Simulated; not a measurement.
# Cr2As2, r2SCAN: a self-consistent calculation at fixed positions

Program: an electronic-structure code (development build), plane waves with its own PAW datasets. The cell is a known structure type with other elements put in, at an estimated volume. It was generated, and needn't be a real material.

## Input

Lengths are in Å, energies in eV and positions fractional. Keys for the starting density, mixing and convergence are left out.

```yaml
crystal:
  lattice:
    - [5.11785179, 2.5589259, 2.5589259]
    - [2.5589259, 5.11785179, 2.5589259]
    - [2.5589259, 2.5589259, 5.11785179]
  atoms:
    - { symbol: Cr, position: [0.0, 0.0, 0.0], spin: 3.0 }
    - { symbol: Cr, position: [0.5, 0.5, 0.5], spin: 3.0 }
    - { symbol: As, position: [0.25, 0.25, 0.25] }
    - { symbol: As, position: [0.75, 0.75, 0.75] }
kpoints:
  mp_grid: { grid: [6, 6, 6], shift: [0.5, 0.5, 0.5] }
magnetization:
  spin_polarized: true
scf:
  occupations: { method: fermi_dirac }
hamiltonian:
  pseudopotentials: { kind: paw }
  xc: r2scan
basis:
  ecutwfc: 500
```

## Result

- Free energy: -16495.7284 eV per cell, -4123.9321 eV per atom (its zero depends on the PAW datasets)
- Energy extrapolated to zero smearing: -16495.7057 eV per cell
- Valence electrons: 58
- k-points at the start of the run: 28
- Spin: collinear
- Total spin moment of the cell: about 6.0 μB

Electrons near each atom are the smooth valence density's integral over a sphere (radii in Å: Cr 1.40, As 1.40). The spheres may overlap, only waves up to 11 Å⁻¹ are summed, and the values aren't ionic charges. The spin moments are the program's own, from other spheres that don't overlap.

| Atom | Electrons | Spin moment, μB |
|---|---|---|
| Cr 1 | 13.27 | 3.02 |
| Cr 2 | 13.27 | 3.02 |
| As 3 | 14.37 | -0.20 |
| As 4 | 14.37 | -0.20 |

Long-wave Fourier components of the smooth valence density, as the integral over the cell of the density times exp(-iG·r), in electrons:

| h k l | d, Å | Re | Im |
|---|---|---|---|
| 2 2 2 | 2.955 | -1.44 | 0.00 |
| 0 1 1 | 2.955 | -1.44 | 0.00 |
| 1 0 1 | 2.955 | -1.44 | 0.00 |
| 1 1 0 | 2.955 | -1.44 | 0.00 |
| 1 1 2 | 2.559 | 34.6 | 0.00 |
| 2 1 1 | 2.559 | 34.6 | 0.00 |
| 1 2 1 | 2.559 | 34.6 | 0.00 |
| 2 3 3 | 1.809 | 24.7 | 0.00 |
| 3 2 3 | 1.809 | 24.7 | 0.00 |
| 3 3 2 | 1.809 | 24.7 | 0.00 |
| 0 1 -1 | 1.809 | 24.7 | 0.00 |
| 1 0 -1 | 1.809 | 24.7 | 0.00 |
| 1 -1 0 | 1.809 | 24.7 | 0.00 |
| 3 3 4 | 1.543 | -0.97 | 0.00 |

This state isn't known to be the ground state.
